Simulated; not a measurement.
# Cu2Br2PbLi3, PBE: a self-consistent calculation at fixed positions

Program: an electronic-structure code (development build), plane waves with its own PAW datasets. The cell is a stack of two films. It was generated, and needn't be a real material.

## Input

Lengths are in Å, energies in eV and positions fractional. Keys for the starting density, mixing and convergence are left out.

```yaml
crystal:
  lattice:
    - [4.31073, -0.095139, 0.067109]
    - [2.072972, 3.593839, 0.038658]
    - [0.159208, 0.013981, 10.330732]
  atoms:
    - { symbol: Cu, position: [0.247785, 0.543805, 0.081733] }
    - { symbol: Cu, position: [0.530302, 0.918204, 0.373196] }
    - { symbol: Br, position: [0.570403, 0.901213, 0.151798] }
    - { symbol: Br, position: [0.865702, 0.252365, 0.418541] }
    - { symbol: Pb, position: [0.558543, 0.24612, 0.583484] }
    - { symbol: Li, position: [0.237809, 0.041751, 0.807269] }
    - { symbol: Li, position: [0.894255, 0.696272, 0.700688] }
    - { symbol: Li, position: [0.576782, 0.379777, 0.917733] }
kpoints:
  mp_grid: { grid: [5, 5, 2], shift: [0.5, 0.0, 0.0] }
magnetization:
  spin_polarized: false
scf:
  occupations: { method: fermi_dirac }
  lower_state_search: "off"
hamiltonian:
  pseudopotentials: { kind: paw }
  xc: pbe
basis:
  ecutwfc: 420
```

## Result

- Free energy: -31332.2834 eV per cell, -3916.5354 eV per atom (its zero depends on the PAW datasets)
- Energy extrapolated to zero smearing: -31332.2360 eV per cell
- Valence electrons: 75
- k-points at the start of the run: 26
- Spin: not polarised

Electrons near each atom are the smooth valence density's integral over a sphere (radii in Å: Cu 1.40, Br 1.40, Pb 1.40, Li 1.40). The spheres may overlap, only waves up to 11 Å⁻¹ are summed, and the values aren't ionic charges.

| Atom | Electrons |
|---|---|
| Cu 1 | 18.35 |
| Cu 2 | 18.71 |
| Br 3 | 6.22 |
| Br 4 | 6.65 |
| Pb 5 | 12.55 |
| Li 6 | 2.53 |
| Li 7 | 2.91 |
| Li 8 | 2.84 |

Long-wave Fourier components of the smooth valence density, as its integral over the cell times exp(-iG·r), in electrons:

| h k l | d, Å | Re | Im |
|---|---|---|---|
| 0 0 1 | 10.327 | -7.49 | -17.4 |
| 0 0 2 | 5.163 | 12.5 | -5.37 |
| 1 0 0 | 3.781 | -24.9 | -4.85 |
| 0 1 0 | 3.639 | 1.57 | 1.60 |
| 1 1 0 | 3.635 | -8.92 | 15.2 |
| 1 0 1 | 3.580 | 7.76 | -11.1 |
| 1 0 -1 | 3.522 | 16.3 | -29.1 |
| 1 1 1 | 3.460 | 7.56 | 21.2 |
| 0 0 3 | 3.442 | 8.35 | -21.9 |
| 0 1 1 | 3.436 | -10.3 | 3.91 |
| 0 1 -1 | 3.428 | -32.2 | 12.1 |
| 1 1 -1 | 3.399 | 10.4 | 0.14 |
| 1 0 2 | 3.088 | -15.9 | -11.2 |
| 1 0 -2 | 3.014 | 9.11 | 1.52 |

This state isn't known to be the ground state.
